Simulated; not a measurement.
# Ru2Lu2Si2, r2SCAN: a self-consistent calculation at fixed positions

Program: an electronic-structure code (development build), plane waves with its own PAW datasets. The cell is a known structure type with other elements put in, then strained and with its atoms displaced. It was generated, and needn't be a real material.

## Input

Lengths are in Å, energies in eV and positions fractional. Keys for the starting density, mixing and convergence are left out.

```yaml
crystal:
  lattice:
    - [4.064885, 0.038536, 0.147587]
    - [0.038536, 3.964401, -0.000231]
    - [0.242427, -0.000379, 6.659432]
  atoms:
    - { symbol: Ru, position: [0.764937, 0.269057, 0.009395] }
    - { symbol: Ru, position: [0.274612, 0.757322, 0.992877] }
    - { symbol: Lu, position: [0.256317, 0.201374, 0.681389] }
    - { symbol: Lu, position: [0.696804, 0.78946, 0.318386] }
    - { symbol: Si, position: [0.239449, 0.263376, 0.185406] }
    - { symbol: Si, position: [0.745558, 0.72847, 0.813427] }
kpoints:
  mp_grid: { grid: [5, 5, 3], shift: [0.0, 0.5, 0.0] }
magnetization:
  spin_polarized: false
scf:
  occupations: { method: fermi_dirac, width: 0.0765 }
  lower_state_search: "off"
hamiltonian:
  pseudopotentials: { kind: paw }
  xc: r2scan
basis:
  ecutwfc: 500
```

## Result

- Free energy: -42551.0931 eV per cell, -7091.8489 eV per atom (its zero depends on the PAW datasets)
- Energy extrapolated to zero smearing: -42551.0509 eV per cell
- Valence electrons: 90
- k-points at the start of the run: 38
- Spin: not polarised

Electrons near each atom are the smooth valence density's integral over a sphere (radii in Å: Ru 1.40, Lu 1.40, Si 1.40). The spheres may overlap, only waves up to 11 Å⁻¹ are summed, and the values aren't ionic charges.

| Atom | Electrons |
|---|---|
| Ru 1 | 15.76 |
| Ru 2 | 15.80 |
| Lu 3 | 22.94 |
| Lu 4 | 22.94 |
| Si 5 | 4.08 |
| Si 6 | 4.16 |

Long-wave Fourier components of the smooth valence density, as its integral over the cell times exp(-iG·r), in electrons:

| h k l | d, Å | Re | Im |
|---|---|---|---|
| 0 0 1 | 6.646 | 12.2 | -0.21 |
| 1 0 0 | 4.056 | -7.97 | -0.99 |
| 0 1 0 | 3.964 | 9.48 | 0.37 |
| 1 0 1 | 3.580 | 33.6 | 5.20 |
| 0 1 -1 | 3.406 | -33.4 | -0.99 |
| 0 1 1 | 3.403 | 23.1 | 0.92 |
| 1 0 -1 | 3.356 | -28.6 | -4.05 |
| 0 0 2 | 3.323 | -4.79 | -0.34 |
| 1 1 0 | 2.863 | -16.5 | -9.85 |
| 1 -1 0 | 2.808 | 12.9 | 4.29 |
| 1 1 1 | 2.679 | 32.1 | -1.01 |
| 1 0 2 | 2.667 | -19.4 | -3.20 |
| 1 -1 1 | 2.635 | -15.3 | 1.00 |
| 1 1 -1 | 2.582 | 25.9 | -1.63 |

This state isn't known to be the ground state.
